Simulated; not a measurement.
# Cl6CdV2, r2SCAN with spin-orbit coupling: a self-consistent calculation at fixed positions

Program: an electronic-structure code (development build), plane waves with its own PAW datasets. The cell is a known structure type with other elements put in, at an estimated volume. It was generated, and needn't be a real material.

## Input

Lengths are in Å, energies in eV and positions fractional. Keys for the starting density, mixing and convergence are left out.

```yaml
crystal:
  lattice:
    - [0.0, 4.598353, 0.0]
    - [6.030827, -2.299176, 0.0]
    - [3.369827, 0.0, -8.340623]
  atoms:
    - { symbol: Cl, position: [0.306, 0.612, 0.5623] }
    - { symbol: Cl, position: [0.694, 0.388, 0.4377] }
    - { symbol: Cd, position: [0.0, 0.0, 0.0] }
    - { symbol: V, position: [0.188, 0.376, 0.3603] }
    - { symbol: V, position: [0.812, 0.624, 0.6397] }
    - { symbol: Cl, position: [0.331, 0.662, 0.1265] }
    - { symbol: Cl, position: [0.669, 0.338, 0.8735] }
    - { symbol: Cl, position: [0.027, 0.054, 0.3024] }
    - { symbol: Cl, position: [0.973, 0.946, 0.6976] }
kpoints:
  mp_grid: { grid: [4, 3, 2], shift: [0.0, 0.0, 0.5] }
magnetization:
  noncollinear: true
  spin_orbit: true
scf:
  occupations: { method: fermi_dirac }
hamiltonian:
  pseudopotentials: { kind: paw_fr }
  xc: r2scan
basis:
  ecutwfc: 500
```

## Result

- Free energy: -20599.8478 eV per cell, -2288.8720 eV per atom (its zero depends on the PAW datasets)
- Energy extrapolated to zero smearing: -20599.6102 eV per cell
- Valence electrons: 88
- k-points at the start of the run: 12
- Spin: spinor wavefunctions, with every site's spin moment under 0.01 μB

Electrons near each atom are the smooth valence density's integral over a sphere (radii in Å: Cl 1.28, Cd 1.40, V 1.40). The spheres may overlap, only waves up to 11 Å⁻¹ are summed, and the values aren't ionic charges.

| Atom | Electrons |
|---|---|
| Cl 1 | 6.30 |
| Cl 2 | 6.30 |
| Cd 3 | 18.50 |
| V 4 | 12.27 |
| V 5 | 12.27 |
| Cl 6 | 6.27 |
| Cl 7 | 6.27 |
| Cl 8 | 6.28 |
| Cl 9 | 6.28 |

Long-wave Fourier components of the smooth valence density, as its integral over the cell times exp(-iG·r), in electrons:

| h k l | d, Å | Re | Im |
|---|---|---|---|
| 0 0 1 | 8.341 | -3.56 | 0.00 |
| 0 1 1 | 5.745 | 16.4 | 0.00 |
| 0 1 0 | 5.592 | -2.17 | 0.00 |
| 1 0 0 | 4.253 | 25.1 | 0.00 |
| 1 -1 0 | 4.253 | 25.1 | 0.00 |
| 0 1 2 | 4.176 | 34.6 | 0.00 |
| 0 0 2 | 4.170 | 11.0 | 0.00 |
| 1 0 1 | 4.028 | -10.3 | 0.00 |
| 1 -1 -1 | 4.028 | -10.3 | 0.00 |
| 0 1 -1 | 4.003 | 34.8 | 0.00 |
| 1 -1 1 | 3.588 | 24.4 | 0.00 |
| 1 0 -1 | 3.588 | 24.4 | 0.00 |
| 1 0 2 | 3.215 | 9.86 | 0.00 |
| 1 -1 -2 | 3.215 | 9.86 | 0.00 |

A later search on this cell and these settings reached a state 344 meV per atom lower, so the state above isn't the ground state.
